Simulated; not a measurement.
# Co2F6K2, PBE +U: a self-consistent calculation at fixed positions

Program: an electronic-structure code (development build), plane waves with its own PAW datasets. The cell is a known structure type with other elements put in, at an estimated volume. It was generated, and needn't be a real material.

## Input

Lengths are in Å, energies in eV and positions fractional. Keys for the starting density, mixing and convergence are left out.

```yaml
crystal:
  lattice:
    - [4.1665161, 0.0, 0.0]
    - [0.0, 4.1665161, 0.0]
    - [0.0, 0.0, 8.3330322]
  symmetry: { detect: false, time_reversal: true }
  atoms:
    - { symbol: Co, position: [0.0, 0.0, 0.0], spin: 3.0 }
    - { symbol: Co, position: [0.0, 0.0, 0.5], spin: -3.0 }
    - { symbol: F, position: [0.5, 0.0, 0.0] }
    - { symbol: F, position: [0.5, 0.0, 0.5] }
    - { symbol: F, position: [0.0, 0.5, 0.0] }
    - { symbol: F, position: [0.0, 0.5, 0.5] }
    - { symbol: F, position: [0.0, 0.0, 0.25] }
    - { symbol: F, position: [0.0, 0.0, 0.75] }
    - { symbol: K, position: [0.5, 0.5, 0.25] }
    - { symbol: K, position: [0.5, 0.5, 0.75] }
kpoints:
  mp_grid: { grid: [4, 4, 2], shift: [0.0, 0.0, 0.0] }
magnetization:
  spin_polarized: true
scf:
  occupations: { method: fermi_dirac, width: 0.0272 }
  lower_state_search: "off"
hamiltonian:
  pseudopotentials: { kind: paw }
  xc: pbe
  hubbard:
    projectors: all-electron-ortho-atomic
    sites: [{ l: d, u_eff: 4.37, site: 0 }, { l: d, u_eff: 4.37, site: 1 }]
basis:
  ecutwfc: 420
```

## Result

- Free energy: -18182.2074 eV per cell, -1818.2207 eV per atom (its zero depends on the PAW datasets)
- Energy extrapolated to zero smearing: -18182.2074 eV per cell
- Valence electrons: 94
- k-points at the start of the run: 20
- Spin: collinear
- Total spin moment of the cell: about 0.0 μB

Electrons near each atom are the smooth valence density's integral over a sphere (radii in Å: Co 1.39, F 0.96, K 1.40). The spheres may overlap, only waves up to 11 Å⁻¹ are summed, and the values aren't ionic charges. The spin moments are the program's own, from other spheres that don't overlap.

| Atom | Electrons | Spin moment, μB |
|---|---|---|
| Co 1 | 16.22 | 2.65 |
| Co 2 | 16.22 | -2.65 |
| F 3 | 6.72 | 0.05 |
| F 4 | 6.72 | -0.05 |
| F 5 | 6.72 | 0.05 |
| F 6 | 6.72 | -0.05 |
| F 7 | 6.72 | 0.00 |
| F 8 | 6.72 | 0.00 |
| K 9 | 7.76 | 0.00 |
| K 10 | 7.76 | 0.00 |

Long-wave Fourier components of the smooth valence density, as its integral over the cell times exp(-iG·r), in electrons:

| h k l | d, Å | Re | Im |
|---|---|---|---|
| 0 0 2 | 4.167 | 27.8 | 0.00 |
| 0 1 0 | 4.167 | 27.8 | 0.00 |
| 1 0 0 | 4.167 | 27.8 | 0.00 |
| 0 1 1 | 3.727 | 0.03 | 0.00 |
| 0 1 -1 | 3.727 | -0.03 | 0.00 |
| 0 1 2 | 2.946 | 23.5 | 0.00 |
| 0 1 -2 | 2.946 | 23.5 | 0.00 |
| 1 0 2 | 2.946 | 23.5 | 0.00 |
| 1 0 -2 | 2.946 | 23.6 | 0.00 |
| 1 1 0 | 2.946 | 23.5 | 0.00 |
| 1 -1 0 | 2.946 | 23.5 | 0.00 |
| 1 1 1 | 2.778 | -0.04 | 0.00 |
| 1 1 -1 | 2.778 | -0.05 | 0.00 |
| 1 -1 1 | 2.778 | 0.04 | 0.00 |

This state isn't known to be the ground state.
